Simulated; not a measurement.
# O6Ba2SbBi, PBE: a self-consistent calculation at fixed positions

Program: an electronic-structure code (development build), plane waves with its own PAW datasets. The cell is strained, with displaced atoms. It was generated, and needn't be a real material.

## Input

Lengths are in Å, energies in eV and positions fractional. Keys for the starting density, mixing and convergence are left out.

```yaml
crystal:
  lattice:
    - [6.032886, 0.101277, 0.142803]
    - [3.088063, 5.175728, 0.223003]
    - [3.14624, 1.896038, 4.961707]
  atoms:
    - { symbol: O, position: [0.25158, 0.284215, 0.71607] }
    - { symbol: O, position: [0.712969, 0.23916, 0.303358] }
    - { symbol: O, position: [0.300416, 0.715743, 0.232137] }
    - { symbol: O, position: [0.744142, 0.710936, 0.25553] }
    - { symbol: O, position: [0.277902, 0.768157, 0.708996] }
    - { symbol: O, position: [0.694533, 0.271657, 0.781053] }
    - { symbol: Ba, position: [0.265516, 0.269181, 0.225228] }
    - { symbol: Ba, position: [0.760154, 0.752758, 0.732901] }
    - { symbol: Sb, position: [0.475132, 0.522187, 0.503695] }
    - { symbol: Bi, position: [0.979496, 0.004816, 0.024737] }
kpoints:
  mp_grid: { grid: [4, 4, 4], shift: [0.0, 0.5, 0.0] }
magnetization:
  spin_polarized: false
scf:
  occupations: { method: fermi_dirac }
  lower_state_search: "off"
hamiltonian:
  pseudopotentials: { kind: paw }
  xc: pbe
basis:
  ecutwfc: 420
```

## Result

- Free energy: -34188.6059 eV per cell, -3418.8606 eV per atom (its zero depends on the PAW datasets)
- Energy extrapolated to zero smearing: -34188.6058 eV per cell
- Valence electrons: 86
- k-points at the start of the run: 32
- Spin: not polarised

Electrons near each atom are the smooth valence density's integral over a sphere (radii in Å: O 0.95, Ba 1.40, Sb 1.40, Bi 1.40). The spheres may overlap, only waves up to 11 Å⁻¹ are summed, and the values aren't ionic charges.

| Atom | Electrons |
|---|---|
| O 1 | 5.75 |
| O 2 | 5.70 |
| O 3 | 5.76 |
| O 4 | 5.77 |
| O 5 | 5.71 |
| O 6 | 5.69 |
| Ba 7 | 7.40 |
| Ba 8 | 7.39 |
| Sb 9 | 14.14 |
| Bi 10 | 12.88 |

Long-wave Fourier components of the smooth valence density, as the integral over the cell of the density times exp(-iG·r), in electrons:

| h k l | d, Å | Re | Im |
|---|---|---|---|
| 1 1 1 | 5.055 | -1.29 | -0.74 |
| 0 0 1 | 4.830 | -3.11 | -1.46 |
| 1 0 0 | 4.821 | -6.66 | -0.46 |
| 0 1 0 | 4.741 | -4.36 | 1.11 |
| 0 1 1 | 4.296 | 20.0 | -2.67 |
| 1 0 1 | 4.204 | 20.6 | 1.84 |
| 1 1 0 | 4.125 | 20.5 | 3.14 |
| 1 1 2 | 3.083 | 15.0 | 1.63 |
| 2 1 1 | 3.013 | 14.7 | -0.30 |
| 1 2 1 | 3.006 | 14.7 | -2.70 |
| 1 0 -1 | 2.946 | 13.5 | 2.91 |
| 1 -1 0 | 2.933 | 14.4 | 3.36 |
| 0 1 -1 | 2.881 | 13.1 | -1.25 |
| 1 2 2 | 2.639 | 0.92 | -0.91 |

This state isn't known to be the ground state.
